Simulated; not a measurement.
# Mn2O2, PBE +U: a self-consistent calculation at fixed positions

Program: an electronic-structure code (development build), plane waves with its own PAW datasets. The cell is a known structure type with other elements put in, at an estimated volume. It was generated, and needn't be a real material.

## Input

Lengths are in Å, energies in eV and positions fractional. Keys for the starting density, mixing and convergence are left out.

```yaml
crystal:
  lattice:
    - [2.27049017, 2.27049017, 0.0]
    - [-2.27049017, 2.27049017, 0.0]
    - [0.0, 0.0, 4.54098034]
  atoms:
    - { symbol: Mn, position: [0.0, 0.0, 0.0], spin: 5.0 }
    - { symbol: Mn, position: [0.5, 0.5, 0.5], spin: 5.0 }
    - { symbol: O, position: [0.0, 0.0, 0.5] }
    - { symbol: O, position: [0.5, 0.5, 0.0] }
kpoints:
  mp_grid: { grid: [6, 6, 4], shift: [0.0, 0.0, 0.5] }
magnetization:
  spin_polarized: true
scf:
  occupations: { method: fermi_dirac }
  lower_state_search: full
hamiltonian:
  pseudopotentials: { kind: paw }
  xc: pbe
  hubbard:
    projectors: all-electron-ortho-atomic
    sites: [{ species: Mn, l: d, u_eff: 6.88 }]
basis:
  ecutwfc: 420
```

## Result

- Free energy: -8930.5492 eV per cell, -2232.6373 eV per atom (its zero depends on the PAW datasets)
- Energy extrapolated to zero smearing: -8930.5492 eV per cell
- Valence electrons: 42
- k-points at the start of the run: 72 (the crystal's symmetry wasn't imposed)
- Spin: collinear
- Total spin moment of the cell: about 0.0 μB

Electrons near each atom are the smooth valence density's integral over a sphere (radii in Å: Mn 1.40, O 0.95). The spheres may overlap, only waves up to 11 Å⁻¹ are summed, and the values aren't ionic charges. The spin moments are the program's own, from other spheres that don't overlap.

| Atom | Electrons | Spin moment, μB |
|---|---|---|
| Mn 1 | 13.97 | -4.37 |
| Mn 2 | 13.97 | 4.37 |
| O 3 | 5.67 | 0.03 |
| O 4 | 5.67 | -0.03 |

Long-wave Fourier components of the smooth valence density, as its integral over the cell times exp(-iG·r), in electrons:

| h k l | d, Å | Re | Im |
|---|---|---|---|
| 0 1 1 | 2.622 | 10.7 | 0.00 |
| 0 1 -1 | 2.622 | 10.7 | 0.00 |
| 1 0 1 | 2.622 | 10.7 | 0.00 |
| 1 0 -1 | 2.622 | 10.7 | 0.00 |
| 0 0 2 | 2.271 | 24.1 | 0.00 |
| 1 1 0 | 2.271 | 24.1 | 0.00 |
| 1 -1 0 | 2.271 | 24.1 | 0.00 |
| 0 2 0 | 1.605 | 15.8 | 0.00 |
| 1 1 2 | 1.605 | 15.8 | 0.00 |
| 1 1 -2 | 1.605 | 15.8 | 0.00 |
| 1 -1 2 | 1.605 | 15.8 | 0.00 |
| 1 -1 -2 | 1.605 | 15.8 | 0.00 |
| 2 0 0 | 1.605 | 15.8 | 0.00 |
| 0 1 3 | 1.369 | 6.32 | 0.00 |

This state isn't known to be the ground state.
